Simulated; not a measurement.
# Te4Se2Pr2, PBE +U: a self-consistent calculation at fixed positions

Program: an electronic-structure code (development build), plane waves with its own PAW datasets. The cell is a known structure type with other elements put in, at an estimated volume. It was generated, and needn't be a real material.

## Input

Lengths are in Å, energies in eV and positions fractional. Keys for the starting density, mixing and convergence are left out.

```yaml
crystal:
  lattice:
    - [4.2728882, 0.0, 0.0]
    - [2.1364446, -12.63372927, 0.0]
    - [0.0, 0.0, -4.28478763]
  atoms:
    - { symbol: Te, position: [0.92836, 0.14328, 0.75] }
    - { symbol: Te, position: [0.07164, 0.85672, 0.25] }
    - { symbol: Te, position: [0.57182, 0.85636, 0.75] }
    - { symbol: Te, position: [0.42818, 0.14364, 0.25] }
    - { symbol: Se, position: [0.29663, 0.40674, 0.75] }
    - { symbol: Se, position: [0.70337, 0.59326, 0.25] }
    - { symbol: Pr, position: [0.17668, 0.64664, 0.75] }
    - { symbol: Pr, position: [0.82332, 0.35336, 0.25] }
kpoints:
  mp_grid: { grid: [4, 2, 4], shift: [0.0, 0.5, 0.0] }
magnetization:
  spin_polarized: true
scf:
  occupations: { method: fermi_dirac }
hamiltonian:
  pseudopotentials: { kind: paw }
  xc: pbe
  hubbard:
    projectors: all-electron-ortho-atomic
    sites: [{ species: Pr, l: f, u_eff: 6.65 }]
total_charge: -1
basis:
  ecutwfc: 420
```

## Result

- Free energy: -52723.5440 eV per cell, -6590.4430 eV per atom (its zero depends on the PAW datasets)
- Energy extrapolated to zero smearing: -52723.4921 eV per cell
- Valence electrons: 123
- k-points at the start of the run: 12
- Spin: collinear
- Total spin moment of the cell: about 4.1 μB

Electrons near each atom are the smooth valence density's integral over a sphere (radii in Å: Te 1.40, Se 1.40, Pr 1.40). The spheres may overlap, only waves up to 11 Å⁻¹ are summed, and the values aren't ionic charges. The spin moments are the program's own, from other spheres that don't overlap.

| Atom | Electrons | Spin moment, μB |
|---|---|---|
| Te 1 | 14.15 | -0.01 |
| Te 2 | 14.15 | -0.01 |
| Te 3 | 14.15 | -0.01 |
| Te 4 | 14.15 | -0.01 |
| Se 5 | 15.15 | -0.02 |
| Se 6 | 15.15 | -0.02 |
| Pr 7 | 10.34 | 2.01 |
| Pr 8 | 10.34 | 2.01 |

Long-wave Fourier components of the smooth valence density, as its integral over the cell times exp(-iG·r), in electrons:

| h k l | d, Å | Re | Im |
|---|---|---|---|
| 0 1 0 | 12.634 | -2.49 | 0.00 |
| 0 2 0 | 6.317 | -7.08 | 0.00 |
| 1 0 0 | 4.213 | -0.40 | 0.00 |
| 1 1 0 | 4.213 | -0.40 | 0.00 |
| 0 3 0 | 4.211 | -23.2 | 0.00 |
| 0 1 1 | 4.058 | 1.78 | 0.00 |
| 0 1 -1 | 4.058 | -1.78 | 0.00 |
| 1 2 0 | 3.811 | 4.89 | 0.00 |
| 1 -1 0 | 3.811 | 4.89 | 0.00 |
| 0 2 1 | 3.546 | -9.07 | 0.00 |
| 0 2 -1 | 3.546 | 9.07 | 0.00 |
| 1 3 0 | 3.263 | -13.7 | 0.00 |
| 1 -2 0 | 3.263 | -13.7 | 0.00 |
| 0 4 0 | 3.158 | -60.5 | 0.00 |

This state isn't known to be the ground state. An open f shell has many self-consistent states, and a run often ends in a higher one.
